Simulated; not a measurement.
# Y4O8Cu4, r2SCAN: a self-consistent calculation at fixed positions

Program: an electronic-structure code (development build), plane waves with its own PAW datasets. The cell is a slab in vacuum. It was generated, and needn't be a real material.

## Input

Lengths are in Å, energies in eV and positions fractional. Keys for the starting density, mixing and convergence are left out.

```yaml
crystal:
  lattice:
    - [3.490572, 0.0, 0.0]
    - [1.599125, -11.804701, 0.0]
    - [0.0, 0.0, 14.973036]
  atoms:
    - { symbol: "Y", position: [0.07761, 0.007019, 0.020789] }
    - { symbol: "Y", position: [0.522624, 0.067048, 0.217588] }
    - { symbol: "Y", position: [0.307739, 0.547584, 0.116429] }
    - { symbol: "Y", position: [0.746709, 0.614746, 0.32057] }
    - { symbol: O, position: [0.610609, 0.939475, 0.107928] }
    - { symbol: O, position: [0.044938, 0.020758, 0.3063] }
    - { symbol: O, position: [0.856071, 0.425878, 0.076879] }
    - { symbol: O, position: [0.305575, 0.515869, 0.271799] }
    - { symbol: O, position: [0.74565, 0.656047, 0.167533] }
    - { symbol: O, position: [0.187228, 0.719297, 0.367695] }
    - { symbol: O, position: [0.006894, 0.126671, 0.139941] }
    - { symbol: O, position: [0.452172, 0.206128, 0.341201] }
    - { symbol: Cu, position: [0.686382, 0.791272, 0.13502] }
    - { symbol: Cu, position: [0.114669, 0.869992, 0.329016] }
    - { symbol: Cu, position: [0.909197, 0.282038, 0.110334] }
    - { symbol: Cu, position: [0.407466, 0.357994, 0.297621] }
kpoints:
  mp_grid: { grid: [5, 2, 1], shift: [0.0, 0.5, 0.0] }
magnetization:
  spin_polarized: false
scf:
  occupations: { method: fermi_dirac, width: 0.0133 }
  lower_state_search: "off"
hamiltonian:
  pseudopotentials: { kind: paw }
  xc: r2scan
basis:
  ecutwfc: 500
```

## Result

- Free energy: -46520.9666 eV per cell, -2907.5604 eV per atom (its zero depends on the PAW datasets)
- Energy extrapolated to zero smearing: -46520.9645 eV per cell
- Valence electrons: 168
- k-points at the start of the run: 5
- Spin: not polarised

Electrons near each atom are the smooth valence density's integral over a sphere (radii in Å: Y 1.40, O 0.95, Cu 1.40). The spheres may overlap, only waves up to 11 Å⁻¹ are summed, and the values aren't ionic charges.

| Atom | Electrons |
|---|---|
| Y 1 | 8.77 |
| Y 2 | 9.04 |
| Y 3 | 8.84 |
| Y 4 | 8.96 |
| O 5 | 5.78 |
| O 6 | 5.67 |
| O 7 | 5.70 |
| O 8 | 5.77 |
| O 9 | 5.87 |
| O 10 | 5.70 |
| O 11 | 5.77 |
| O 12 | 5.41 |
| Cu 13 | 19.56 |
| Cu 14 | 18.89 |
| Cu 15 | 18.96 |
| Cu 16 | 18.61 |

Long-wave Fourier components of the smooth valence density, as its integral over the cell times exp(-iG·r), in electrons:

| h k l | d, Å | Re | Im |
|---|---|---|---|
| 0 0 1 | 14.973 | 34.5 | -126 |
| 0 1 0 | 11.805 | 5.88 | 3.92 |
| 0 1 1 | 9.270 | 8.65 | -7.65 |
| 0 1 -1 | 9.270 | 0.22 | -7.79 |
| 0 0 2 | 7.487 | -40.8 | -23.2 |
| 0 1 2 | 6.322 | -1.28 | -1.44 |
| 0 1 -2 | 6.322 | 12.3 | -3.64 |
| 0 2 0 | 5.902 | -7.79 | 19.6 |
| 0 2 1 | 5.491 | 16.5 | 9.68 |
| 0 2 -1 | 5.491 | -12.5 | -8.48 |
| 0 0 3 | 4.991 | 18.3 | -22.9 |
| 0 2 2 | 4.635 | -3.94 | 5.00 |
| 0 2 -2 | 4.635 | 7.78 | -11.1 |
| 0 1 3 | 4.597 | 7.43 | -3.58 |

This state isn't known to be the ground state.
